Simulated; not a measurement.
# KH, PBE: a self-consistent calculation at fixed positions

Program: an electronic-structure code (development build), plane waves with its own PAW datasets. The cell is a known structure type with other elements put in, then strained and with its atoms displaced. It was generated, and needn't be a real material.

## Input

Lengths are in Å, energies in eV and positions fractional. Keys for the starting density, mixing and convergence are left out.

```yaml
crystal:
  lattice:
    - [0.050853, 2.935878, 3.044332]
    - [2.84354, 0.090665, 3.00452]
    - [2.828248, 2.880773, 0.105958]
  atoms:
    - { symbol: K, position: [0.988712, 0.008079, 0.989508] }
    - { symbol: H, position: [0.505988, 0.498679, 0.46789] }
kpoints:
  mp_grid: { grid: [5, 6, 6], shift: [0.0, 0.5, 0.0] }
magnetization:
  spin_polarized: false
scf:
  occupations: { method: fermi_dirac }
  lower_state_search: "off"
hamiltonian:
  pseudopotentials: { kind: paw }
  xc: pbe
basis:
  ecutwfc: 420
```

## Result

- Free energy: -1554.0431 eV per cell, -777.0215 eV per atom (its zero depends on the PAW datasets)
- Energy extrapolated to zero smearing: -1554.0431 eV per cell
- Valence electrons: 10
- k-points at the start of the run: 90
- Spin: not polarised

Electrons near each atom are the smooth valence density's integral over a sphere (radii in Å: K 1.40, H 0.66). The spheres may overlap, only waves up to 11 Å⁻¹ are summed, and the values aren't ionic charges.

| Atom | Electrons |
|---|---|
| K 1 | 7.82 |
| H 2 | 0.60 |

Long-wave Fourier components of the smooth valence density, as its integral over the cell times exp(-iG·r), in electrons:

| h k l | d, Å | Re | Im |
|---|---|---|---|
| 1 1 1 | 3.418 | 4.67 | 0.32 |
| 1 0 0 | 3.338 | 4.59 | 0.42 |
| 0 1 0 | 3.281 | 4.54 | -0.28 |
| 0 0 1 | 3.259 | 4.54 | 0.18 |
| 1 1 0 | 2.968 | 5.86 | 0.08 |
| 1 0 1 | 2.860 | 5.60 | 0.79 |
| 0 1 1 | 2.810 | 5.54 | 0.24 |
| 2 1 1 | 2.113 | 3.69 | 0.57 |
| 1 2 1 | 2.064 | 3.57 | 0.20 |
| 1 0 -1 | 2.018 | 3.42 | -0.09 |
| 1 1 2 | 2.016 | 3.37 | 0.61 |
| 0 1 -1 | 2.010 | 3.38 | -0.43 |
| 1 -1 0 | 1.993 | 3.33 | 0.33 |
| 2 2 1 | 1.813 | 2.04 | 0.21 |

This state isn't known to be the ground state.
